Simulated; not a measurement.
# O16Cd8Sn4Al, r2SCAN: a self-consistent calculation at fixed positions

Program: an electronic-structure code (development build), plane waves with its own PAW datasets. The cell is a crystal's, with a point defect. It was generated, and needn't be a real material.

## Input

Lengths are in Å, energies in eV and positions fractional. Keys for the starting density, mixing and convergence are left out.

```yaml
crystal:
  lattice:
    - [5.759281, 0.025555, 0.017071]
    - [0.05539, 10.312832, 3.290806]
    - [0.019657, -0.016313, 6.632129]
  atoms:
    - { symbol: O, position: [0.362227, 0.311057, 0.332058] }
    - { symbol: O, position: [0.353588, 0.320109, 0.830256] }
    - { symbol: O, position: [0.639625, 0.698843, 0.160072] }
    - { symbol: O, position: [0.64871, 0.682922, 0.671709] }
    - { symbol: O, position: [0.885881, 0.193664, 0.395238] }
    - { symbol: O, position: [0.874808, 0.190406, 0.911027] }
    - { symbol: O, position: [0.124807, 0.809642, 0.102695] }
    - { symbol: O, position: [0.143298, 0.808735, 0.602312] }
    - { symbol: Cd, position: [0.058968, 0.316866, 0.095662] }
    - { symbol: Cd, position: [0.046676, 0.324435, 0.578575] }
    - { symbol: Cd, position: [0.938522, 0.677288, 0.420007] }
    - { symbol: Cd, position: [0.92407, 0.684105, 0.9088] }
    - { symbol: Cd, position: [0.591511, 0.184671, 0.130651] }
    - { symbol: Cd, position: [0.560544, 0.176184, 0.659032] }
    - { symbol: Cd, position: [0.427356, 0.829617, 0.344701] }
    - { symbol: Cd, position: [0.425066, 0.814556, 0.855114] }
    - { symbol: Sn, position: [0.005508, 0.000864, 0.01422] }
    - { symbol: Sn, position: [0.998689, 0.99402, 0.499682] }
    - { symbol: Sn, position: [0.492273, 0.501702, 0.256857] }
    - { symbol: Sn, position: [0.480373, 0.505004, 0.753092] }
    - { symbol: O, position: [0.212163, 0.043724, 0.222037] }
    - { symbol: O, position: [0.204564, 0.047475, 0.737663] }
    - { symbol: O, position: [0.794176, 0.962605, 0.27102] }
    - { symbol: O, position: [0.816401, 0.953916, 0.779762] }
    - { symbol: O, position: [0.721832, 0.458847, 0.016751] }
    - { symbol: O, position: [0.712656, 0.441545, 0.531076] }
    - { symbol: O, position: [0.305519, 0.541833, 0.46783] }
    - { symbol: O, position: [0.275015, 0.54358, 0.959082] }
    - { symbol: Al, position: [0.414173, 0.025041, 0.48432] }
kpoints:
  mp_grid: { grid: [3, 2, 3], shift: [0.5, 0.0, 0.0] }
magnetization:
  spin_polarized: false
scf:
  occupations: { method: fermi_dirac }
  lower_state_search: "off"
hamiltonian:
  pseudopotentials: { kind: paw }
  xc: r2scan
basis:
  ecutwfc: 500
```

## Result

- Free energy: -99931.7580 eV per cell, -3445.9227 eV per atom (its zero depends on the PAW datasets)
- Energy extrapolated to zero smearing: -99931.6973 eV per cell
- Valence electrons: 315
- k-points at the start of the run: 10
- Spin: not polarised

Electrons near each atom are the smooth valence density's integral over a sphere (radii in Å: O 0.95, Cd 1.40, Sn 1.40, Al 1.40). The spheres may overlap, only waves up to 11 Å⁻¹ are summed, and the values aren't ionic charges.

| Atom | Electrons |
|---|---|
| O 1 | 5.62 |
| O 2 | 5.64 |
| O 3 | 5.61 |
| O 4 | 5.65 |
| O 5 | 5.64 |
| O 6 | 5.68 |
| O 7 | 5.65 |
| O 8 | 5.66 |
| Cd 9 | 18.59 |
| Cd 10 | 18.55 |
| Cd 11 | 18.50 |
| Cd 12 | 18.56 |
| Cd 13 | 18.64 |
| Cd 14 | 18.61 |
| Cd 15 | 18.62 |
| Cd 16 | 18.57 |
| Sn 17 | 12.74 |
| Sn 18 | 12.69 |
| Sn 19 | 12.49 |
| Sn 20 | 12.66 |
| O 21 | 5.78 |
| O 22 | 5.71 |
| O 23 | 5.75 |
| O 24 | 5.70 |
| O 25 | 5.63 |
| O 26 | 5.65 |
| O 27 | 5.77 |
| O 28 | 5.71 |
| Al 29 | 2.48 |

Long-wave Fourier components of the smooth valence density, as the integral over the cell of the density times exp(-iG·r), in electrons:

| h k l | d, Å | Re | Im |
|---|---|---|---|
| 0 1 0 | 10.321 | 2.37 | -0.24 |
| 0 0 1 | 6.323 | 0.95 | 0.10 |
| 0 1 1 | 6.305 | -1.11 | -3.09 |
| 1 0 0 | 5.759 | 4.33 | -0.20 |
| 0 2 0 | 5.160 | -35.5 | 1.47 |
| 1 1 0 | 5.048 | 15.6 | -2.33 |
| 1 -1 0 | 5.010 | 7.56 | 0.83 |
| 0 1 -1 | 4.787 | 3.40 | 2.38 |
| 0 2 1 | 4.763 | -0.69 | -4.25 |
| 1 1 1 | 4.270 | -0.64 | -0.52 |
| 1 0 1 | 4.264 | -0.69 | 0.17 |
| 1 0 -1 | 4.252 | -1.04 | 6.08 |
| 1 -1 -1 | 4.235 | -2.85 | 0.52 |
| 1 2 0 | 3.860 | 35.9 | -3.64 |

This state isn't known to be the ground state.
